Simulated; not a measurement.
# ReN2F6, r2SCAN: a self-consistent calculation at fixed positions

Program: an electronic-structure code (development build), plane waves with its own PAW datasets. The cell is strained, with displaced atoms. It was generated, and needn't be a real material.

## Input

Lengths are in Å, energies in eV and positions fractional. Keys for the starting density, mixing and convergence are left out.

```yaml
crystal:
  lattice:
    - [2.922581, 5.096747, 0.005912]
    - [-2.935755, 5.104354, -0.018628]
    - [0.019093, -0.005712, 4.610124]
  atoms:
    - { symbol: Re, position: [0.030003, 0.990933, 0.977179] }
    - { symbol: "N", position: [0.622776, 0.696409, 0.702976] }
    - { symbol: "N", position: [0.348516, 0.296339, 0.265594] }
    - { symbol: F, position: [0.276495, 0.868434, 0.187824] }
    - { symbol: F, position: [0.844491, 0.352404, 0.259431] }
    - { symbol: F, position: [0.839472, 0.837834, 0.215447] }
    - { symbol: F, position: [0.172467, 0.134427, 0.774801] }
    - { symbol: F, position: [0.114458, 0.706388, 0.727036] }
    - { symbol: F, position: [0.711083, 0.114643, 0.758498] }
kpoints:
  mp_grid: { grid: [4, 4, 4], shift: [0.5, 0.5, 0.0] }
magnetization:
  spin_polarized: false
scf:
  occupations: { method: gaussian, width: 0.1215 }
  lower_state_search: "off"
hamiltonian:
  pseudopotentials: { kind: paw }
  xc: r2scan
basis:
  ecutwfc: 500
```

## Result

- Free energy: -16487.3505 eV per cell, -1831.9278 eV per atom (its zero depends on the PAW datasets)
- Energy extrapolated to zero smearing: -16487.2574 eV per cell
- Valence electrons: 67
- k-points at the start of the run: 32
- Spin: not polarised

Electrons near each atom are the smooth valence density's integral over a sphere (radii in Å: Re 1.40, N 1.02, F 0.96). The spheres may overlap, only waves up to 11 Å⁻¹ are summed, and the values aren't ionic charges.

| Atom | Electrons |
|---|---|
| Re 1 | 15.41 |
| N 2 | 3.99 |
| N 3 | 3.98 |
| F 4 | 6.98 |
| F 5 | 6.57 |
| F 6 | 6.63 |
| F 7 | 6.80 |
| F 8 | 6.69 |
| F 9 | 6.69 |

Long-wave Fourier components of the smooth valence density, as its integral over the cell times exp(-iG·r), in electrons:

| h k l | d, Å | Re | Im |
|---|---|---|---|
| 1 1 0 | 5.101 | 13.5 | -1.70 |
| 0 1 0 | 5.086 | 19.8 | 2.72 |
| 1 0 0 | 5.074 | 17.9 | -1.57 |
| 0 0 1 | 4.610 | 12.8 | 1.86 |
| 0 1 -1 | 3.430 | 12.5 | -3.52 |
| 1 1 -1 | 3.424 | 13.1 | -4.56 |
| 1 0 1 | 3.422 | 12.2 | -2.37 |
| 1 1 1 | 3.416 | 5.80 | 0.40 |
| 1 0 -1 | 3.402 | 6.59 | -4.36 |
| 0 1 1 | 3.401 | 12.6 | 5.78 |
| 1 2 0 | 2.944 | 3.05 | 2.87 |
| 2 1 0 | 2.938 | 2.80 | -1.92 |
| 1 -1 0 | 2.929 | 4.99 | -5.91 |
| 2 2 0 | 2.550 | -13.6 | -2.83 |

This state isn't known to be the ground state.
